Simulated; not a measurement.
# NiSnF6, PBE with spin-orbit coupling: a self-consistent calculation at fixed positions

Program: an electronic-structure code (development build), plane waves with its own PAW datasets. The cell matches entry 1537436 of the Crystallography Open Database, at 1.047 times its volume per atom.

## Input

Lengths are in Å, energies in eV and positions fractional. Keys for the starting density, mixing and convergence are left out.

```yaml
crystal:
  lattice:
    - [2.615621, 4.530386, 0.0]
    - [-2.615621, 4.530386, 0.0]
    - [-2.615621, 1.510125, 4.658232]
  atoms:
    - { symbol: Ni, position: [0.5, 0.0, 0.5], spin: 2, spin_axis: [0.57789, -0.18452, -0.79498] }
    - { symbol: Sn, position: [0.0, 0.0, 0.0] }
    - { symbol: F, position: [0.421, 0.56, 0.249] }
    - { symbol: F, position: [0.019, 0.172, 0.249] }
    - { symbol: F, position: [0.809, 0.77, 0.249] }
    - { symbol: F, position: [0.579, 0.44, 0.751] }
    - { symbol: F, position: [0.981, 0.828, 0.751] }
    - { symbol: F, position: [0.191, 0.23, 0.751] }
kpoints:
  mp_grid: { grid: [4, 5, 4], shift: [0.0, 0.5, 0.0] }
magnetization:
  noncollinear: true
  spin_orbit: true
scf:
  occupations: { method: fermi_dirac, width: 0.1161 }
hamiltonian:
  pseudopotentials: { kind: paw_fr }
  xc: pbe
basis:
  ecutwfc: 420
```

## Result

- Free energy: -16715.1002 eV per cell, -2089.3875 eV per atom (its zero depends on the PAW datasets)
- Energy extrapolated to zero smearing: -16715.0964 eV per cell
- Valence electrons: 74
- k-points at the start of the run: 42
- Spin: spinor wavefunctions
- Total spin moment of the cell: about (1.1, -0.4, -1.6) μB

Electrons near each atom are the smooth valence density's integral over a sphere (radii in Å: Ni 1.38, Sn 1.40, F 0.96). The spheres may overlap, only waves up to 11 Å⁻¹ are summed, and the values aren't ionic charges. The spin moments are the program's own, under a smooth weight round each atom that overlaps its neighbours', so an atom can show some of a neighbour's spin and they needn't add up to the total.

| Atom | Electrons | Spin moment (x, y, z), μB |
|---|---|---|
| Ni 1 | 16.43 | 0.96, -0.31, -1.31 |
| Sn 2 | 12.78 | 0.01, 0.00, -0.01 |
| F 3 | 6.68 | 0.03, -0.01, -0.04 |
| F 4 | 6.68 | 0.03, -0.01, -0.04 |
| F 5 | 6.68 | 0.03, -0.01, -0.04 |
| F 6 | 6.68 | 0.03, -0.01, -0.04 |
| F 7 | 6.68 | 0.03, -0.01, -0.04 |
| F 8 | 6.68 | 0.03, -0.01, -0.04 |

Long-wave Fourier components of the smooth valence density, as its integral over the cell times exp(-iG·r), in electrons:

| h k l | d, Å | Re | Im |
|---|---|---|---|
| 0 0 1 | 4.658 | -4.70 | 0.00 |
| 0 1 1 | 4.310 | 0.95 | 0.00 |
| 1 0 0 | 4.310 | 0.95 | 0.00 |
| 1 1 0 | 4.310 | 0.95 | 0.00 |
| 0 1 0 | 3.801 | 19.9 | 0.00 |
| 1 0 -1 | 3.801 | 19.9 | 0.00 |
| 1 1 1 | 3.801 | 19.9 | 0.00 |
| 1 1 -1 | 2.767 | 23.9 | 0.00 |
| 0 1 2 | 2.767 | 23.9 | 0.00 |
| 1 0 1 | 2.767 | 23.9 | 0.00 |
| 1 -1 -1 | 2.616 | 6.28 | 0.00 |
| 1 2 1 | 2.616 | 6.28 | 0.00 |
| 2 1 0 | 2.616 | 6.28 | 0.00 |
| 0 1 -1 | 2.379 | -9.88 | 0.00 |

This state isn't known to be the ground state.
